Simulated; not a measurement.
# Ga2YLi3Ir2, PBE: a self-consistent calculation at fixed positions

Program: an electronic-structure code (development build), plane waves with its own PAW datasets. The cell is a crystal's, with a point defect. It was generated, and needn't be a real material.

## Input

Lengths are in Å, energies in eV and positions fractional. Keys for the starting density, mixing and convergence are left out.

```yaml
crystal:
  lattice:
    - [-6.444837, 3.165848, 3.120869]
    - [3.222291, -0.016767, 3.137381]
    - [3.20568, 3.132526, -0.000156]
  atoms:
    - { symbol: Ga, position: [0.996091, 0.001617, 0.996217] }
    - { symbol: Ga, position: [0.506881, 0.495551, 0.520943] }
    - { symbol: "Y", position: [0.126991, 0.381515, 0.371638] }
    - { symbol: Li, position: [0.616778, 0.874956, 0.891737] }
    - { symbol: Li, position: [0.363219, 0.139568, 0.114764] }
    - { symbol: Li, position: [0.873618, 0.635656, 0.605487] }
    - { symbol: Ir, position: [0.248208, 0.728763, 0.770736] }
    - { symbol: Ir, position: [0.741896, 0.243123, 0.229424] }
kpoints:
  mp_grid: { grid: [3, 5, 5], shift: [0.0, 0.0, 0.0] }
magnetization:
  spin_polarized: false
scf:
  occupations: { method: fermi_dirac }
  lower_state_search: "off"
hamiltonian:
  pseudopotentials: { kind: paw }
  xc: pbe
basis:
  ecutwfc: 420
```

## Result

- Free energy: -35900.9100 eV per cell, -4487.6138 eV per atom (its zero depends on the PAW datasets)
- Energy extrapolated to zero smearing: -35900.8498 eV per cell
- Valence electrons: 80
- k-points at the start of the run: 38
- Spin: not polarised

Electrons near each atom are the smooth valence density's integral over a sphere (radii in Å: Ga 1.40, Y 1.40, Li 1.40, Ir 1.40). The spheres may overlap, only waves up to 11 Å⁻¹ are summed, and the values aren't ionic charges.

| Atom | Electrons |
|---|---|
| Ga 1 | 12.02 |
| Ga 2 | 11.87 |
| Y 3 | 9.33 |
| Li 4 | 3.01 |
| Li 5 | 3.05 |
| Li 6 | 3.04 |
| Ir 7 | 16.02 |
| Ir 8 | 15.80 |

Long-wave Fourier components of the smooth valence density, as its integral over the cell times exp(-iG·r), in electrons:

| h k l | d, Å | Re | Im |
|---|---|---|---|
| 1 0 0 | 7.315 | 4.17 | -4.29 |
| 1 -1 -1 | 3.857 | -4.87 | -3.24 |
| 0 1 0 | 3.797 | -4.57 | -3.53 |
| 0 0 1 | 3.793 | 0.18 | -1.99 |
| 1 -1 0 | 3.670 | -3.39 | 5.44 |
| 2 0 0 | 3.657 | -3.92 | -6.23 |
| 1 0 -1 | 3.645 | -3.84 | 4.49 |
| 0 1 1 | 3.645 | -3.08 | 1.38 |
| 2 -1 -1 | 3.218 | 28.5 | -0.73 |
| 1 0 1 | 3.145 | 27.7 | -1.02 |
| 1 1 0 | 3.133 | 27.8 | 2.85 |
| 2 -1 0 | 2.930 | 3.88 | 3.49 |
| 2 0 -1 | 2.906 | 0.69 | 1.33 |
| 1 1 1 | 2.878 | 4.34 | 4.09 |

This state isn't known to be the ground state.
